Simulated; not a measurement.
# KCrF6Tl2, BLYP with spin-orbit coupling: a self-consistent calculation at fixed positions

Program: an electronic-structure code (development build), plane waves with its own PAW datasets. The cell is a known structure type with other elements put in, at an estimated volume. It was generated, and needn't be a real material.

## Input

Lengths are in Å, energies in eV and positions fractional. Keys for the starting density, mixing and convergence are left out.

```yaml
crystal:
  lattice:
    - [0.0, 4.240778, 4.240778]
    - [4.240778, 0.0, 4.240778]
    - [4.240778, 4.240778, 0.0]
  atoms:
    - { symbol: K, position: [0.5, 0.5, 0.5] }
    - { symbol: Cr, position: [0.0, 0.0, 0.0] }
    - { symbol: F, position: [0.785, 0.215, 0.215] }
    - { symbol: F, position: [0.215, 0.785, 0.215] }
    - { symbol: F, position: [0.215, 0.785, 0.785] }
    - { symbol: F, position: [0.785, 0.215, 0.785] }
    - { symbol: F, position: [0.215, 0.215, 0.785] }
    - { symbol: F, position: [0.785, 0.785, 0.215] }
    - { symbol: Tl, position: [0.25, 0.25, 0.25] }
    - { symbol: Tl, position: [0.75, 0.75, 0.75] }
kpoints:
  mp_grid: { grid: [4, 4, 4], shift: [0.0, 0.0, 0.0] }
magnetization:
  noncollinear: true
  spin_orbit: true
scf:
  occupations: { method: gaussian, width: 0.0111 }
hamiltonian:
  pseudopotentials: { kind: paw_fr }
  xc: blyp
basis:
  ecutwfc: 420
```

## Result

- Free energy: -32814.6682 eV per cell, -3281.4668 eV per atom (its zero depends on the PAW datasets)
- Energy extrapolated to zero smearing: -32814.6668 eV per cell
- Valence electrons: 91
- k-points at the start of the run: 8
- Spin: spinor wavefunctions, with every site's spin moment under 0.01 μB

Electrons near each atom are the smooth valence density's integral over a sphere (radii in Å: K 1.40, Cr 1.40, F 0.96, Tl 1.40). The spheres may overlap, only waves up to 11 Å⁻¹ are summed, and the values aren't ionic charges.

| Atom | Electrons |
|---|---|
| K 1 | 8.01 |
| Cr 2 | 15.51 |
| F 3 | 6.75 |
| F 4 | 6.75 |
| F 5 | 6.75 |
| F 6 | 6.75 |
| F 7 | 6.75 |
| F 8 | 6.75 |
| Tl 9 | 11.12 |
| Tl 10 | 11.12 |

Long-wave Fourier components of the smooth valence density, as its integral over the cell times exp(-iG·r), in electrons:

| h k l | d, Å | Re | Im |
|---|---|---|---|
| 0 0 1 | 4.897 | 13.1 | 0.00 |
| 0 1 0 | 4.897 | 13.1 | 0.00 |
| 1 0 0 | 4.897 | 13.1 | 0.00 |
| 1 1 1 | 4.897 | 13.1 | 0.00 |
| 0 1 1 | 4.241 | 13.0 | 0.00 |
| 1 0 1 | 4.241 | 13.0 | 0.00 |
| 1 1 0 | 4.241 | 13.0 | 0.00 |
| 0 1 -1 | 2.999 | 19.2 | 0.00 |
| 1 0 -1 | 2.999 | 19.2 | 0.00 |
| 1 1 2 | 2.999 | 19.2 | 0.00 |
| 1 2 1 | 2.999 | 19.2 | 0.00 |
| 1 -1 0 | 2.999 | 19.2 | 0.00 |
| 2 1 1 | 2.999 | 19.2 | 0.00 |
| 0 1 2 | 2.557 | 2.24 | 0.00 |

A later search on this cell and these settings reached a state 199 meV per atom lower, so the state above isn't the ground state.
